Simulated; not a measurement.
# Au2Al2F8, r2SCAN: a self-consistent calculation at fixed positions

Program: an electronic-structure code (development build), plane waves with its own PAW datasets. The cell is a known structure type with other elements put in, at an estimated volume. It was generated, and needn't be a real material.

## Input

Lengths are in Å, energies in eV and positions fractional. Keys for the starting density, mixing and convergence are left out.

```yaml
crystal:
  lattice:
    - [4.600786, 0.0, 0.0]
    - [0.0, 4.600786, 0.0]
    - [0.0, 0.0, 5.641524]
  atoms:
    - { symbol: Au, position: [0.0, 0.5, 0.5] }
    - { symbol: Au, position: [0.5, 0.0, 0.5] }
    - { symbol: Al, position: [0.0, 0.0, 0.0] }
    - { symbol: Al, position: [0.5, 0.5, 0.0] }
    - { symbol: F, position: [0.2841, 0.2159, 0.0] }
    - { symbol: F, position: [0.7841, 0.2841, 0.0] }
    - { symbol: F, position: [0.7159, 0.7841, 0.0] }
    - { symbol: F, position: [0.2159, 0.7159, 0.0] }
    - { symbol: F, position: [0.0, 0.0, 0.2776] }
    - { symbol: F, position: [0.5, 0.5, 0.7224] }
    - { symbol: F, position: [0.0, 0.0, 0.7224] }
    - { symbol: F, position: [0.5, 0.5, 0.2776] }
kpoints:
  mp_grid: { grid: [4, 4, 3], shift: [0.0, 0.0, 0.0] }
magnetization:
  spin_polarized: false
scf:
  occupations: { method: fermi_dirac, width: 0.0117 }
  lower_state_search: "off"
hamiltonian:
  pseudopotentials: { kind: paw }
  xc: r2scan
basis:
  ecutwfc: 500
```

## Result

- Free energy: -33888.7859 eV per cell, -2824.0655 eV per atom (its zero depends on the PAW datasets)
- Energy extrapolated to zero smearing: -33888.7859 eV per cell
- Valence electrons: 100
- k-points at the start of the run: 12
- Spin: not polarised

Electrons near each atom are the smooth valence density's integral over a sphere (radii in Å: Au 1.40, Al 1.40, F 0.96). The spheres may overlap, only waves up to 11 Å⁻¹ are summed, and the values aren't ionic charges.

| Atom | Electrons |
|---|---|
| Au 1 | 17.51 |
| Au 2 | 17.51 |
| Al 3 | 9.55 |
| Al 4 | 9.55 |
| F 5 | 7.00 |
| F 6 | 7.00 |
| F 7 | 7.00 |
| F 8 | 7.00 |
| F 9 | 6.88 |
| F 10 | 6.88 |
| F 11 | 6.88 |
| F 12 | 6.88 |

Long-wave Fourier components of the smooth valence density, as its integral over the cell times exp(-iG·r), in electrons:

| h k l | d, Å | Re | Im |
|---|---|---|---|
| 0 0 1 | 5.641 | -7.33 | 0.00 |
| 1 1 0 | 3.253 | -1.99 | 0.00 |
| 1 -1 0 | 3.253 | -1.99 | 0.00 |
| 0 0 2 | 2.821 | 24.3 | 0.00 |
| 1 1 1 | 2.818 | 18.4 | 0.00 |
| 1 1 -1 | 2.818 | 18.4 | 0.00 |
| 1 -1 1 | 2.818 | 18.4 | 0.00 |
| 1 -1 -1 | 2.818 | 18.4 | 0.00 |
| 0 2 0 | 2.300 | 19.6 | 0.00 |
| 2 0 0 | 2.300 | 19.6 | 0.00 |
| 1 1 2 | 2.131 | -33.1 | 0.00 |
| 1 1 -2 | 2.131 | -33.1 | 0.00 |
| 1 -1 2 | 2.131 | -33.1 | 0.00 |
| 1 -1 -2 | 2.131 | -33.1 | 0.00 |

This state isn't known to be the ground state.
